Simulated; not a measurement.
# BrFeO2, LDA with spin-orbit coupling: a self-consistent calculation at fixed positions

Program: an electronic-structure code (development build), plane waves with its own PAW datasets. The cell is a known structure type with other elements put in, at an estimated volume. It was generated, and needn't be a real material.

## Input

Lengths are in Å, energies in eV and positions fractional. Keys for the starting density, mixing and convergence are left out.

```yaml
crystal:
  lattice:
    - [1.52380623, 2.63930851, 0.0]
    - [-1.52380623, 2.63930851, 0.0]
    - [0.0, -1.75953867, 5.62483028]
  atoms:
    - { symbol: Br, position: [0.0, 0.0, 0.0] }
    - { symbol: Fe, position: [0.5, 0.5, 0.5], spin: 4, spin_axis: [0.0, -0.29855, 0.95439] }
    - { symbol: O, position: [0.228, 0.228, 0.684] }
    - { symbol: O, position: [0.772, 0.772, 0.316] }
kpoints:
  mp_grid: { grid: [7, 7, 3], shift: [0.0, 0.0, 0.5] }
magnetization:
  noncollinear: true
  spin_orbit: true
scf:
  occupations: { method: fermi_dirac }
hamiltonian:
  pseudopotentials: { kind: paw_fr }
  xc: lda
basis:
  ecutwfc: 420
```

## Result

- Free energy: -8220.5767 eV per cell, -2055.1442 eV per atom (its zero depends on the PAW datasets)
- Energy extrapolated to zero smearing: -8220.5001 eV per cell
- Valence electrons: 35
- k-points at the start of the run: 44
- Spin: spinor wavefunctions
- Total spin moment of the cell: about (0.0, -2.2, -0.3) μB

Electrons near each atom are the smooth valence density's integral over a sphere (radii in Å: Br 1.40, Fe 1.40, O 0.95). The spheres may overlap, only waves up to 11 Å⁻¹ are summed, and the values aren't ionic charges. The spin moments are the program's own, under a smooth weight round each atom that overlaps its neighbours', so an atom can show some of a neighbour's spin and they needn't add up to the total.

| Atom | Electrons | Spin moment (x, y, z), μB |
|---|---|---|
| Br 1 | 5.92 | 0.00, 0.12, 0.01 |
| Fe 2 | 15.95 | 0.00, -2.22, -0.28 |
| O 3 | 5.54 | 0.00, -0.19, -0.02 |
| O 4 | 5.54 | 0.00, -0.19, -0.02 |

Long-wave Fourier components of the smooth valence density, as its integral over the cell times exp(-iG·r), in electrons:

| h k l | d, Å | Re | Im |
|---|---|---|---|
| 0 0 1 | 5.625 | -13.2 | 0.00 |
| 0 0 2 | 2.812 | 7.69 | 0.00 |
| 1 0 0 | 2.608 | -7.23 | 0.00 |
| 0 1 0 | 2.608 | -7.23 | 0.00 |
| 1 1 -1 | 2.608 | -7.22 | 0.00 |
| 1 0 -1 | 2.519 | 4.62 | 0.00 |
| 0 1 -1 | 2.519 | 4.62 | 0.00 |
| 1 1 0 | 2.519 | 4.62 | 0.00 |
| 1 0 1 | 2.237 | 16.3 | 0.00 |
| 0 1 1 | 2.237 | 16.3 | 0.00 |
| 1 1 -2 | 2.237 | 16.3 | 0.00 |
| 1 0 -2 | 2.079 | -3.78 | 0.00 |
| 0 1 -2 | 2.079 | -3.78 | 0.00 |
| 1 1 1 | 2.079 | -3.78 | 0.00 |

This state isn't known to be the ground state.
